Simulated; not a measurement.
# Na4C2O6, r2SCAN: a self-consistent calculation at fixed positions

Program: an electronic-structure code (development build), plane waves with its own PAW datasets. The cell matches entry 9011305 of the Crystallography Open Database, at 1.015 times its volume per atom.

## Input

Lengths are in Å, energies in eV and positions fractional. Keys for the starting density, mixing and convergence are left out.

```yaml
crystal:
  lattice:
    - [4.47064106, 2.63123704, 0.0]
    - [4.47064106, -2.63123704, 0.0]
    - [1.23932923, 0.0, -5.89633241]
  atoms:
    - { symbol: Na, position: [0.0, 0.0, 0.0] }
    - { symbol: Na, position: [0.0, 0.0, 0.5] }
    - { symbol: Na, position: [0.67125, 0.67125, 0.25216] }
    - { symbol: Na, position: [0.32875, 0.32875, 0.74784] }
    - { symbol: C, position: [0.66454, 0.66454, 0.75113] }
    - { symbol: C, position: [0.33546, 0.33546, 0.24887] }
    - { symbol: O, position: [0.3952, 0.8083, 0.71333] }
    - { symbol: O, position: [0.1917, 0.6048, 0.28667] }
    - { symbol: O, position: [0.6048, 0.1917, 0.28667] }
    - { symbol: O, position: [0.8083, 0.3952, 0.71333] }
    - { symbol: O, position: [0.78941, 0.78941, 0.82528] }
    - { symbol: O, position: [0.21059, 0.21059, 0.17472] }
kpoints:
  mp_grid: { grid: [4, 4, 3], shift: [0.5, 0.5, 0.0] }
magnetization:
  spin_polarized: false
scf:
  occupations: { method: fermi_dirac }
  lower_state_search: "off"
hamiltonian:
  pseudopotentials: { kind: paw }
  xc: r2scan
basis:
  ecutwfc: 500
```

## Result

- Free energy: -9876.0893 eV per cell, -823.0074 eV per atom (its zero depends on the PAW datasets)
- Energy extrapolated to zero smearing: -9876.0893 eV per cell
- Valence electrons: 80
- k-points at the start of the run: 16
- Spin: not polarised

Electrons near each atom are the smooth valence density's integral over a sphere (radii in Å: Na 1.40, C 1.06, O 0.95). The spheres may overlap, only waves up to 11 Å⁻¹ are summed, and the values aren't ionic charges.

| Atom | Electrons |
|---|---|
| Na 1 | 8.44 |
| Na 2 | 8.44 |
| Na 3 | 8.22 |
| Na 4 | 8.22 |
| C 5 | 6.16 |
| C 6 | 6.16 |
| O 7 | 6.03 |
| O 8 | 6.03 |
| O 9 | 6.03 |
| O 10 | 6.03 |
| O 11 | 5.99 |
| O 12 | 5.99 |

Long-wave Fourier components of the smooth valence density, as its integral over the cell times exp(-iG·r), in electrons:

| h k l | d, Å | Re | Im |
|---|---|---|---|
| 0 0 1 | 5.896 | -0.18 | 0.00 |
| 0 1 0 | 4.510 | 3.22 | 0.00 |
| 1 0 0 | 4.510 | 3.22 | 0.00 |
| 1 1 0 | 4.375 | 0.98 | 0.00 |
| 1 1 1 | 3.921 | 1.61 | 0.00 |
| 0 1 1 | 3.781 | -1.18 | 0.00 |
| 1 0 1 | 3.781 | -1.18 | 0.00 |
| 0 1 -1 | 3.412 | 5.19 | 0.00 |
| 1 0 -1 | 3.412 | 5.19 | 0.00 |
| 1 1 -1 | 3.212 | -11.0 | 0.00 |
| 0 0 2 | 2.948 | -25.3 | 0.00 |
| 1 1 2 | 2.718 | 11.3 | 0.00 |
| 1 -1 0 | 2.631 | 22.3 | 0.00 |
| 0 1 2 | 2.597 | 16.5 | 0.00 |

This state isn't known to be the ground state.
